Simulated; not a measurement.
# Tm2As4Cu2, PBE: a self-consistent calculation at fixed positions

Program: an electronic-structure code (development build), plane waves with its own PAW datasets. The cell is a slab in vacuum. It was generated, and needn't be a real material.

## Input

Lengths are in Å, energies in eV and positions fractional. Keys for the starting density, mixing and convergence are left out.

```yaml
crystal:
  lattice:
    - [3.804401, 0.0, 0.0]
    - [0.128956, -9.277965, 0.0]
    - [0.0, 0.0, 15.559058]
  atoms:
    - { symbol: Tm, position: [0.749875, 0.221473, 0.060933] }
    - { symbol: Tm, position: [0.255342, 0.749667, 0.174387] }
    - { symbol: As, position: [0.742334, 0.975212, 0.184835] }
    - { symbol: As, position: [0.257146, 0.993451, 0.053307] }
    - { symbol: As, position: [0.237583, 0.325302, 0.174391] }
    - { symbol: As, position: [0.732371, 0.655455, 0.066041] }
    - { symbol: Cu, position: [0.77274, 0.471802, 0.173635] }
    - { symbol: Cu, position: [0.276933, 0.492277, 0.05897] }
kpoints:
  mp_grid: { grid: [5, 2, 1], shift: [0.5, 0.5, 0.0] }
magnetization:
  spin_polarized: false
scf:
  occupations: { method: fermi_dirac }
  lower_state_search: "off"
hamiltonian:
  pseudopotentials: { kind: paw }
  xc: pbe
basis:
  ecutwfc: 420
```

## Result

- Free energy: -58498.1129 eV per cell, -7312.2641 eV per atom (its zero depends on the PAW datasets)
- Energy extrapolated to zero smearing: -58497.7553 eV per cell
- Valence electrons: 144
- k-points at the start of the run: 5
- Spin: not polarised

Electrons near each atom are the smooth valence density's integral over a sphere (radii in Å: Tm 1.40, As 1.40, Cu 1.40). The spheres may overlap, only waves up to 11 Å⁻¹ are summed, and the values aren't ionic charges.

| Atom | Electrons |
|---|---|
| Tm 1 | 20.99 |
| Tm 2 | 21.05 |
| As 3 | 13.91 |
| As 4 | 13.91 |
| As 5 | 14.27 |
| As 6 | 14.24 |
| Cu 7 | 18.86 |
| Cu 8 | 18.74 |

Long-wave Fourier components of the smooth valence density, as the integral over the cell of the density times exp(-iG·r), in electrons:

| h k l | d, Å | Re | Im |
|---|---|---|---|
| 0 0 1 | 15.559 | 97.5 | -89.4 |
| 0 1 0 | 9.278 | -18.7 | -1.85 |
| 0 1 1 | 7.969 | -9.47 | 7.06 |
| 0 1 -1 | 7.969 | -16.6 | -18.1 |
| 0 0 2 | 7.779 | 8.69 | -100 |
| 0 1 2 | 5.961 | -0.57 | 4.61 |
| 0 1 -2 | 5.961 | -0.36 | -27.6 |
| 0 0 3 | 5.186 | -34.9 | -45.5 |
| 0 2 0 | 4.639 | 7.91 | 4.09 |
| 0 1 3 | 4.527 | -0.21 | -2.07 |
| 0 1 -3 | 4.527 | 17.9 | -20.4 |
| 0 2 1 | 4.446 | 17.6 | -8.43 |
| 0 2 -1 | 4.446 | -4.89 | -2.47 |
| 0 2 2 | 3.984 | 8.12 | -24.4 |

This state isn't known to be the ground state. Spin polarisation was switched off, and a magnetic state may lie much lower.
